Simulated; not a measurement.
# Mn4Ge4Nb4, a composed functional: a self-consistent calculation at fixed positions

Program: an electronic-structure code (development build), plane waves with its own PAW datasets. The cell is a known structure type with other elements put in, at an estimated volume. It was generated, and needn't be a real material.

## Input

Lengths are in Å, energies in eV and positions fractional. Keys for the starting density, mixing and convergence are left out.

```yaml
crystal:
  lattice:
    - [6.549671, 0.0, 0.0]
    - [0.0, 3.823202, 0.0]
    - [0.0, 0.0, 7.602482]
  atoms:
    - { symbol: Mn, position: [0.156, 0.25, 0.065] }
    - { symbol: Mn, position: [0.344, 0.75, 0.565] }
    - { symbol: Mn, position: [0.656, 0.25, 0.435] }
    - { symbol: Mn, position: [0.844, 0.75, 0.935] }
    - { symbol: Ge, position: [0.271, 0.25, 0.365] }
    - { symbol: Ge, position: [0.229, 0.75, 0.865] }
    - { symbol: Ge, position: [0.771, 0.25, 0.135] }
    - { symbol: Ge, position: [0.729, 0.75, 0.635] }
    - { symbol: Nb, position: [0.021, 0.25, 0.675] }
    - { symbol: Nb, position: [0.479, 0.75, 0.175] }
    - { symbol: Nb, position: [0.521, 0.25, 0.825] }
    - { symbol: Nb, position: [0.979, 0.75, 0.325] }
kpoints:
  mp_grid: { grid: [3, 5, 3], shift: [0.0, 0.5, 0.5] }
magnetization:
  spin_polarized: false
scf:
  occupations: { method: fermi_dirac }
  lower_state_search: "off"
hamiltonian:
  pseudopotentials: { kind: paw }
  xc: { exchange: r2scan, correlation: pbe }
basis:
  ecutwfc: 500
```

## Result

- Free energy: -51075.6748 eV per cell, -4256.3062 eV per atom (its zero depends on the PAW datasets)
- Energy extrapolated to zero smearing: -51075.3998 eV per cell
- Valence electrons: 168
- k-points at the start of the run: 12
- Spin: not polarised

Electrons near each atom are the smooth valence density's integral over a sphere (radii in Å: Mn 1.40, Ge 1.40, Nb 1.40). The spheres may overlap, only waves up to 11 Å⁻¹ are summed, and the values aren't ionic charges.

| Atom | Electrons |
|---|---|
| Mn 1 | 14.66 |
| Mn 2 | 14.66 |
| Mn 3 | 14.66 |
| Mn 4 | 14.66 |
| Ge 5 | 13.46 |
| Ge 6 | 13.46 |
| Ge 7 | 13.46 |
| Ge 8 | 13.46 |
| Nb 9 | 11.15 |
| Nb 10 | 11.15 |
| Nb 11 | 11.15 |
| Nb 12 | 11.15 |

Long-wave Fourier components of the smooth valence density, as its integral over the cell times exp(-iG·r), in electrons:

| h k l | d, Å | Re | Im |
|---|---|---|---|
| 1 0 1 | 4.962 | 12.8 | 0.00 |
| 1 0 -1 | 4.962 | 12.8 | 0.00 |
| 0 0 2 | 3.801 | 7.12 | 0.00 |
| 0 1 1 | 3.416 | -21.7 | 0.00 |
| 0 1 -1 | 3.416 | 21.7 | 0.00 |
| 1 0 2 | 3.288 | 10.2 | 0.00 |
| 1 0 -2 | 3.288 | -10.2 | 0.00 |
| 2 0 0 | 3.275 | -27.6 | 0.00 |
| 1 1 1 | 3.029 | -4.84 | 0.00 |
| 1 1 -1 | 3.029 | -4.84 | 0.00 |
| 1 -1 1 | 3.029 | 4.84 | 0.00 |
| 1 -1 -1 | 3.029 | 4.84 | 0.00 |
| 2 0 1 | 3.008 | -1.51 | 0.00 |
| 2 0 -1 | 3.008 | 1.51 | 0.00 |

This state isn't known to be the ground state.
